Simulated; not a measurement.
# S4Cl4Cr6, r2SCAN: a self-consistent calculation at fixed positions

Program: an electronic-structure code (development build), plane waves with its own PAW datasets. The cell is a known structure type with other elements put in, then strained and with its atoms displaced. It was generated, and needn't be a real material.

## Input

Lengths are in Å, energies in eV and positions fractional. Keys for the starting density, mixing and convergence are left out.

```yaml
crystal:
  lattice:
    - [-3.878718, 3.891993, 4.148946]
    - [3.896558, -3.728753, 4.003547]
    - [3.982301, 3.832336, -3.985707]
  atoms:
    - { symbol: S, position: [0.514759, 0.554348, 0.55113] }
    - { symbol: S, position: [0.478518, 0.998779, 0.933337] }
    - { symbol: S, position: [0.940704, 0.499025, 0.057018] }
    - { symbol: S, position: [0.989699, 0.891297, 0.508546] }
    - { symbol: Cl, position: [0.035341, 0.030123, 0.018598] }
    - { symbol: Cl, position: [0.472124, 0.980885, 0.431251] }
    - { symbol: Cl, position: [0.51358, 0.527188, 0.004846] }
    - { symbol: Cl, position: [0.03826, 0.460392, 0.54229] }
    - { symbol: Cr, position: [0.252119, 0.515954, 0.307535] }
    - { symbol: Cr, position: [0.712098, 0.924772, 0.187919] }
    - { symbol: Cr, position: [0.303072, 0.233163, 0.552086] }
    - { symbol: Cr, position: [0.184949, 0.814921, 0.983126] }
    - { symbol: Cr, position: [0.518839, 0.285164, 0.197628] }
    - { symbol: Cr, position: [0.978539, 0.183376, 0.783249] }
kpoints:
  mp_grid: { grid: [3, 3, 3], shift: [0.5, 0.0, 0.0] }
magnetization:
  spin_polarized: false
scf:
  occupations: { method: fermi_dirac }
  lower_state_search: "off"
hamiltonian:
  pseudopotentials: { kind: paw }
  xc: r2scan
basis:
  ecutwfc: 500
```

## Result

- Free energy: -28247.3707 eV per cell, -2017.6693 eV per atom (its zero depends on the PAW datasets)
- Energy extrapolated to zero smearing: -28247.0159 eV per cell
- Valence electrons: 136
- k-points at the start of the run: 14
- Spin: not polarised

Electrons near each atom are the smooth valence density's integral over a sphere (radii in Å: S 1.32, Cl 1.28, Cr 1.40). The spheres may overlap, only waves up to 11 Å⁻¹ are summed, and the values aren't ionic charges.

| Atom | Electrons |
|---|---|
| S 1 | 6.06 |
| S 2 | 5.79 |
| S 3 | 5.45 |
| S 4 | 5.40 |
| Cl 5 | 6.60 |
| Cl 6 | 6.25 |
| Cl 7 | 6.33 |
| Cl 8 | 6.21 |
| Cr 9 | 14.10 |
| Cr 10 | 13.33 |
| Cr 11 | 13.20 |
| Cr 12 | 13.65 |
| Cr 13 | 13.49 |
| Cr 14 | 13.35 |

Long-wave Fourier components of the smooth valence density, as its integral over the cell times exp(-iG·r), in electrons:

| h k l | d, Å | Re | Im |
|---|---|---|---|
| 1 0 0 | 5.721 | -2.70 | -21.4 |
| 0 1 0 | 5.673 | 6.42 | -13.4 |
| 1 0 -1 | 5.653 | 0.61 | -12.7 |
| 0 0 1 | 5.587 | 7.65 | -16.8 |
| 0 1 -1 | 5.491 | 4.27 | 6.42 |
| 1 -1 0 | 5.441 | 9.06 | 8.17 |
| 1 1 -1 | 4.074 | -10.7 | -12.9 |
| 1 -1 -1 | 3.938 | -11.1 | -10.8 |
| 1 -1 1 | 3.859 | -9.61 | -2.61 |
| 1 1 0 | 3.343 | 2.18 | 16.1 |
| 2 0 -1 | 3.303 | 14.1 | -28.8 |
| 0 1 1 | 3.278 | 17.3 | 18.6 |
| 1 0 1 | 3.264 | 7.98 | 28.6 |
| 1 1 -2 | 3.242 | -8.51 | -23.1 |

This state isn't known to be the ground state.
